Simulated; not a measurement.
# Sb2Ni2Nb8, r2SCAN: a self-consistent calculation at fixed positions

Program: an electronic-structure code (development build), plane waves with its own PAW datasets. The cell is a known structure type with other elements put in, then strained and with its atoms displaced. It was generated, and needn't be a real material.

## Input

Lengths are in Å, energies in eV and positions fractional. Keys for the starting density, mixing and convergence are left out.

```yaml
crystal:
  lattice:
    - [6.275435, 0.03927, 0.133371]
    - [0.03927, 6.287634, 0.094212]
    - [0.108912, 0.076934, 5.123294]
  atoms:
    - { symbol: Sb, position: [0.512003, 0.489011, 0.288808] }
    - { symbol: Sb, position: [0.49351, 0.520333, 0.744131] }
    - { symbol: Ni, position: [0.98241, 0.004586, 0.26993] }
    - { symbol: Ni, position: [0.009445, 0.017291, 0.71382] }
    - { symbol: Nb, position: [0.158185, 0.669791, 0.992789] }
    - { symbol: Nb, position: [0.30852, 0.150604, 0.03826] }
    - { symbol: Nb, position: [0.838787, 0.3474, 0.988774] }
    - { symbol: Nb, position: [0.661327, 0.846605, 0.994107] }
    - { symbol: Nb, position: [0.153828, 0.345696, 0.53527] }
    - { symbol: Nb, position: [0.335457, 0.864091, 0.492064] }
    - { symbol: Nb, position: [0.862382, 0.637652, 0.501787] }
    - { symbol: Nb, position: [0.676768, 0.12448, 0.537939] }
kpoints:
  mp_grid: { grid: [3, 3, 4], shift: [0.5, 0.5, 0.0] }
magnetization:
  spin_polarized: false
scf:
  occupations: { method: fermi_dirac }
  lower_state_search: "off"
hamiltonian:
  pseudopotentials: { kind: paw }
  xc: r2scan
basis:
  ecutwfc: 500
```

## Result

- Free energy: -61195.1654 eV per cell, -5099.5971 eV per atom (its zero depends on the PAW datasets)
- Energy extrapolated to zero smearing: -61194.9830 eV per cell
- Valence electrons: 170
- k-points at the start of the run: 19
- Spin: not polarised

Electrons near each atom are the smooth valence density's integral over a sphere (radii in Å: Sb 1.40, Ni 1.38, Nb 1.40). The spheres may overlap, only waves up to 11 Å⁻¹ are summed, and the values aren't ionic charges.

| Atom | Electrons |
|---|---|
| Sb 1 | 13.95 |
| Sb 2 | 14.03 |
| Ni 3 | 18.14 |
| Ni 4 | 18.27 |
| Nb 5 | 11.34 |
| Nb 6 | 11.32 |
| Nb 7 | 11.39 |
| Nb 8 | 11.30 |
| Nb 9 | 11.59 |
| Nb 10 | 11.48 |
| Nb 11 | 11.49 |
| Nb 12 | 11.49 |

Long-wave Fourier components of the smooth valence density, as its integral over the cell times exp(-iG·r), in electrons:

| h k l | d, Å | Re | Im |
|---|---|---|---|
| 0 1 0 | 6.285 | 10.4 | -0.95 |
| 1 0 0 | 6.271 | 12.5 | 0.21 |
| 0 0 1 | 5.118 | -8.87 | 3.48 |
| 1 1 0 | 4.465 | 30.5 | -4.79 |
| 1 -1 0 | 4.414 | 30.3 | 3.66 |
| 1 0 1 | 4.050 | -2.31 | 0.75 |
| 0 1 1 | 4.027 | -2.30 | -1.05 |
| 0 1 -1 | 3.912 | -3.44 | 3.30 |
| 1 0 -1 | 3.886 | -3.58 | -1.38 |
| 1 1 1 | 3.453 | -3.62 | -0.79 |
| 1 -1 1 | 3.357 | -10.8 | -3.18 |
| 1 -1 -1 | 3.328 | 0.35 | 1.62 |
| 1 1 -1 | 3.283 | -7.37 | -1.46 |
| 0 2 0 | 3.143 | 30.0 | -4.71 |

This state isn't known to be the ground state.
